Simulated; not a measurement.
# EuAg2In, PBE: a self-consistent calculation at fixed positions

Program: an electronic-structure code (development build), plane waves with its own PAW datasets. The cell is a known structure type with other elements put in, then strained and with its atoms displaced. It was generated, and needn't be a real material.

## Input

Lengths are in Å, energies in eV and positions fractional. Keys for the starting density, mixing and convergence are left out.

```yaml
crystal:
  lattice:
    - [0.046159, 3.633896, 3.707505]
    - [3.595165, 0.124897, 3.628768]
    - [3.735985, 3.695979, -0.015924]
  atoms:
    - { symbol: Eu, position: [0.955904, 0.077638, 0.987632] }
    - { symbol: Ag, position: [0.236358, 0.255124, 0.233701] }
    - { symbol: Ag, position: [0.774727, 0.792895, 0.686809] }
    - { symbol: In, position: [0.539743, 0.525953, 0.42063] }
kpoints:
  mp_grid: { grid: [4, 5, 4], shift: [0.0, 0.5, 0.0] }
magnetization:
  spin_polarized: false
scf:
  occupations: { method: fermi_dirac }
  lower_state_search: "off"
hamiltonian:
  pseudopotentials: { kind: paw }
  xc: pbe
basis:
  ecutwfc: 420
```

## Result

- Free energy: -29539.7034 eV per cell, -7384.9259 eV per atom (its zero depends on the PAW datasets)
- Energy extrapolated to zero smearing: -29539.2526 eV per cell
- Valence electrons: 68
- k-points at the start of the run: 42
- Spin: not polarised

Electrons near each atom are the smooth valence density's integral over a sphere (radii in Å: Eu 1.40, Ag 1.40, In 1.40). The spheres may overlap, only waves up to 11 Å⁻¹ are summed, and the values aren't ionic charges.

| Atom | Electrons |
|---|---|
| Eu 1 | 14.75 |
| Ag 2 | 18.05 |
| Ag 3 | 18.04 |
| In 4 | 11.41 |

Long-wave Fourier components of the smooth valence density, as its integral over the cell times exp(-iG·r), in electrons:

| h k l | d, Å | Re | Im |
|---|---|---|---|
| 0 0 1 | 4.287 | -0.56 | -4.82 |
| 1 1 1 | 4.263 | -0.23 | -2.67 |
| 1 0 0 | 4.188 | 6.11 | 5.60 |
| 0 1 0 | 4.070 | 4.82 | -4.65 |
| 1 1 0 | 3.675 | -8.28 | -0.76 |
| 0 1 1 | 3.638 | -9.86 | -4.42 |
| 1 0 1 | 3.599 | -8.86 | -0.05 |
| 1 1 2 | 2.627 | 35.4 | 10.2 |
| 1 0 -1 | 2.620 | 34.0 | -8.93 |
| 2 1 1 | 2.595 | 36.6 | 0.78 |
| 1 2 1 | 2.552 | 34.5 | -7.10 |
| 0 1 -1 | 2.548 | 31.5 | -16.6 |
| 1 -1 0 | 2.494 | 33.4 | 7.48 |
| 0 1 2 | 2.238 | 6.11 | -5.24 |

This state isn't known to be the ground state.
